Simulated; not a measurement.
# Ga3Ta, a composed functional: a self-consistent calculation at fixed positions

Program: an electronic-structure code (development build), plane waves with its own PAW datasets. The cell is a known structure type with other elements put in, then strained and with its atoms displaced. It was generated, and needn't be a real material.

## Input

Lengths are in Å, energies in eV and positions fractional. Keys for the starting density, mixing and convergence are left out.

```yaml
crystal:
  lattice:
    - [4.062777, 0.004948, -0.013658]
    - [0.004948, 4.070456, -0.000478]
    - [-0.013658, -0.000478, 4.07783]
  atoms:
    - { symbol: Ga, position: [0.007563, 0.543585, 0.461961] }
    - { symbol: Ga, position: [0.51099, 0.985102, 0.510307] }
    - { symbol: Ga, position: [0.492319, 0.476751, 0.958854] }
    - { symbol: Ta, position: [0.96253, 0.018586, 0.965821] }
kpoints:
  mp_grid: { grid: [3, 3, 3], shift: [0, 0, 0] }
magnetization:
  spin_polarized: false
scf:
  occupations: { method: cold, width: 0.0928 }
hamiltonian:
  pseudopotentials: { kind: paw }
  xc:
    exchange: hjs_pbesol
    correlation: pbesol
    exx: { coeff: 0.286, omega: 0.17 }
basis:
  ecutwfc: 420
```

## Result

The hybrid ran on the mesh above. Its free energy and density were then corrected to a 5×5×5 mesh, by adding the change that a PBEsol run showed between the two meshes.

- Free energy: -21114.1107 eV per cell, -5278.5277 eV per atom (its zero depends on the PAW datasets)
- Valence electrons: 52
- k-points at the start of the run: 14
- Spin: not polarised

Electrons near each atom are the smooth valence density's integral over a sphere (radii in Å: Ga 1.40, Ta 1.40). The spheres may overlap, only waves up to 11 Å⁻¹ are summed, and the values aren't ionic charges.

| Atom | Electrons |
|---|---|
| Ga 1 | 12.13 |
| Ga 2 | 12.21 |
| Ga 3 | 12.14 |
| Ta 4 | 11.07 |

Long-wave Fourier components of the smooth valence density, as its integral over the cell times exp(-iG·r), in electrons:

| h k l | d, Å | Re | Im |
|---|---|---|---|
| 0 0 1 | 4.078 | -1.97 | 2.76 |
| 0 1 0 | 4.070 | -1.33 | 1.25 |
| 1 0 0 | 4.063 | -1.98 | 1.82 |
| 1 0 -1 | 2.888 | -2.16 | 4.50 |
| 0 1 -1 | 2.881 | -4.09 | -6.83 |
| 0 1 1 | 2.881 | -2.09 | -3.46 |
| 1 1 0 | 2.879 | -2.50 | 5.10 |
| 1 -1 0 | 2.872 | -2.87 | 0.73 |
| 1 0 1 | 2.869 | -2.92 | -2.84 |
| 1 1 -1 | 2.357 | 26.8 | -4.40 |
| 1 -1 -1 | 2.353 | 27.4 | -2.97 |
| 1 1 1 | 2.346 | 26.8 | 3.95 |
| 1 -1 1 | 2.343 | 26.0 | 5.41 |
| 0 0 2 | 2.039 | 22.5 | 7.24 |

This state isn't known to be the ground state.
